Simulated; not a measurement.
# O6Na4K2Ge2, a composed functional: a self-consistent calculation at fixed positions

Program: an electronic-structure code (development build), plane waves with its own PAW datasets. The cell is a known structure type with other elements put in, at an estimated volume. It was generated, and needn't be a real material.

## Input

Lengths are in Å, energies in eV and positions fractional. Keys for the starting density, mixing and convergence are left out.

```yaml
crystal:
  lattice:
    - [6.182684, 0.0, 0.0]
    - [0.0, 5.735286, 0.0]
    - [0.0, 0.0, 5.700477]
  atoms:
    - { symbol: O, position: [0.25, 0.75, 0.0428] }
    - { symbol: O, position: [0.75, 0.25, 0.9572] }
    - { symbol: Na, position: [0.48, 0.75, 0.371] }
    - { symbol: Na, position: [0.02, 0.75, 0.371] }
    - { symbol: Na, position: [0.98, 0.25, 0.629] }
    - { symbol: Na, position: [0.52, 0.25, 0.629] }
    - { symbol: O, position: [0.25, 0.9623, 0.652] }
    - { symbol: O, position: [0.25, 0.5377, 0.652] }
    - { symbol: O, position: [0.75, 0.0377, 0.348] }
    - { symbol: O, position: [0.75, 0.4623, 0.348] }
    - { symbol: K, position: [0.75, 0.75, 0.9177] }
    - { symbol: K, position: [0.25, 0.25, 0.0823] }
    - { symbol: Ge, position: [0.25, 0.75, 0.7948] }
    - { symbol: Ge, position: [0.75, 0.25, 0.2052] }
kpoints:
  mp_grid: { grid: [3, 3, 3], shift: [0.0, 0.5, 0.5] }
magnetization:
  spin_polarized: false
scf:
  occupations: { method: fermi_dirac }
  lower_state_search: "off"
hamiltonian:
  pseudopotentials: { kind: paw }
  xc: { exchange: r2scan, correlation: pbesol }
basis:
  ecutwfc: 500
```

## Result

- Free energy: -21080.6569 eV per cell, -1505.7612 eV per atom (its zero depends on the PAW datasets)
- Energy extrapolated to zero smearing: -21080.6160 eV per cell
- Valence electrons: 118
- k-points at the start of the run: 8
- Spin: not polarised

Electrons near each atom are the smooth valence density's integral over a sphere (radii in Å: O 0.95, Na 1.40, K 1.40, Ge 1.40). The spheres may overlap, only waves up to 11 Å⁻¹ are summed, and the values aren't ionic charges.

| Atom | Electrons |
|---|---|
| O 1 | 6.20 |
| O 2 | 6.20 |
| Na 3 | 8.43 |
| Na 4 | 8.43 |
| Na 5 | 8.43 |
| Na 6 | 8.43 |
| O 7 | 6.11 |
| O 8 | 6.11 |
| O 9 | 6.11 |
| O 10 | 6.11 |
| K 11 | 7.91 |
| K 12 | 7.91 |
| Ge 13 | 18.80 |
| Ge 14 | 18.80 |

Long-wave Fourier components of the smooth valence density, as its integral over the cell times exp(-iG·r), in electrons:

| h k l | d, Å | Re | Im |
|---|---|---|---|
| 0 0 1 | 5.700 | -4.86 | 0.00 |
| 1 1 0 | 4.205 | 28.9 | 0.00 |
| 1 -1 0 | 4.205 | -28.9 | 0.00 |
| 1 0 1 | 4.191 | 26.9 | 0.00 |
| 1 0 -1 | 4.191 | -26.9 | 0.00 |
| 0 1 1 | 4.043 | -6.90 | 0.00 |
| 0 1 -1 | 4.043 | 6.90 | 0.00 |
| 1 1 1 | 3.384 | 0.41 | 0.00 |
| 1 1 -1 | 3.384 | 0.41 | 0.00 |
| 1 -1 1 | 3.384 | -0.41 | 0.00 |
| 1 -1 -1 | 3.384 | -0.41 | 0.00 |
| 2 0 0 | 3.091 | -31.8 | 0.00 |
| 0 2 0 | 2.868 | -47.3 | 0.00 |
| 0 0 2 | 2.850 | -10.3 | 0.00 |

This state isn't known to be the ground state.
